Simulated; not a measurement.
# FeO4H8, PBE: a self-consistent calculation at fixed positions

Program: an electronic-structure code (development build), plane waves with its own PAW datasets. The system is an isolated atom, molecule or cluster in a periodic box.

## Input

Lengths are in Å, energies in eV and positions fractional. Keys for the starting density, mixing and convergence are left out.

```yaml
crystal:
  lattice:
    - [12.978432, 0.0, 0.0]
    - [0.0, 13.124146, 0.0]
    - [0.0, 0.0, 13.215986]
  atoms:
    - { symbol: Fe, position: [0.5155218, 0.478024312, 0.493828638], spin: -2.0 }
    - { symbol: O, position: [0.57125415, 0.441086876, 0.619474245] }
    - { symbol: H, position: [0.642265437, 0.425604634, 0.619475189] }
    - { symbol: H, position: [0.532350783, 0.440127491, 0.687270516] }
    - { symbol: O, position: [0.451568561, 0.623320813, 0.500483614] }
    - { symbol: H, position: [0.490221451, 0.685082096, 0.516665417] }
    - { symbol: H, position: [0.370700176, 0.644124646, 0.489188983] }
    - { symbol: O, position: [0.402200651, 0.394001784, 0.441902544] }
    - { symbol: H, position: [0.405102553, 0.314917904, 0.44351774] }
    - { symbol: H, position: [0.318453615, 0.399067701, 0.444553437] }
    - { symbol: O, position: [0.611739236, 0.495552373, 0.387739023] }
    - { symbol: H, position: [0.681546385, 0.468371706, 0.399525288] }
    - { symbol: H, position: [0.597981509, 0.510281965, 0.312729484] }
kpoints:
  mp_grid: { grid: [1, 1, 1], shift: [0.0, 0.0, 0.0] }
magnetization:
  spin_polarized: true
scf:
  occupations: { method: fermi_dirac }
  lower_state_search: "off"
hamiltonian:
  pseudopotentials: { kind: paw }
  xc: pbe
basis:
  ecutwfc: 420
```

## Result

- Free energy: -6872.2575 eV per cell, -528.6352 eV per atom (its zero depends on the PAW datasets)
- Valence electrons: 48
- Spin: collinear
- Total spin moment of the cell: about -3.8 μB

Electrons near each atom are the smooth valence density's integral over a sphere (radii in Å: Fe 1.40, O 0.95, H 0.66). The spheres may overlap, only waves up to 11 Å⁻¹ are summed, and the values aren't ionic charges. The spin moments are the program's own, from other spheres that don't overlap.

| Atom | Electrons | Spin moment, μB |
|---|---|---|
| Fe 1 | 16.01 | -2.79 |
| O 2 | 6.01 | -0.02 |
| H 3 | 1.10 | -0.01 |
| H 4 | 0.89 | -0.01 |
| O 5 | 5.88 | -0.01 |
| H 6 | 1.02 | 0.00 |
| H 7 | 0.77 | 0.00 |
| O 8 | 5.85 | -0.02 |
| H 9 | 0.88 | 0.00 |
| H 10 | 0.79 | 0.00 |
| O 11 | 5.97 | -0.02 |
| H 12 | 0.99 | -0.01 |
| H 13 | 0.90 | -0.01 |

Long-wave Fourier components of the smooth valence density, as its integral over the cell times exp(-iG·r), in electrons:

| h k l | d, Å | Re | Im |
|---|---|---|---|
| 0 0 1 | 13.216 | -41.8 | -3.05 |
| 0 1 0 | 13.124 | -41.5 | -4.69 |
| 1 0 0 | 12.978 | -41.4 | 2.88 |
| 0 1 1 | 9.312 | 36.0 | 6.06 |
| 0 1 -1 | 9.312 | 36.0 | 0.67 |
| 1 0 1 | 9.260 | 35.8 | 0.81 |
| 1 0 -1 | 9.260 | 37.0 | -2.48 |
| 1 1 0 | 9.228 | 36.4 | -1.06 |
| 1 -1 0 | 9.228 | 35.5 | -7.84 |
| 1 1 1 | 7.566 | -31.9 | 0.41 |
| 1 1 -1 | 7.566 | -31.7 | -0.20 |
| 1 -1 1 | 7.566 | -31.1 | 1.54 |
| 1 -1 -1 | 7.566 | -31.4 | 7.92 |
| 0 0 2 | 6.608 | 27.9 | 5.81 |

This state isn't known to be the ground state.
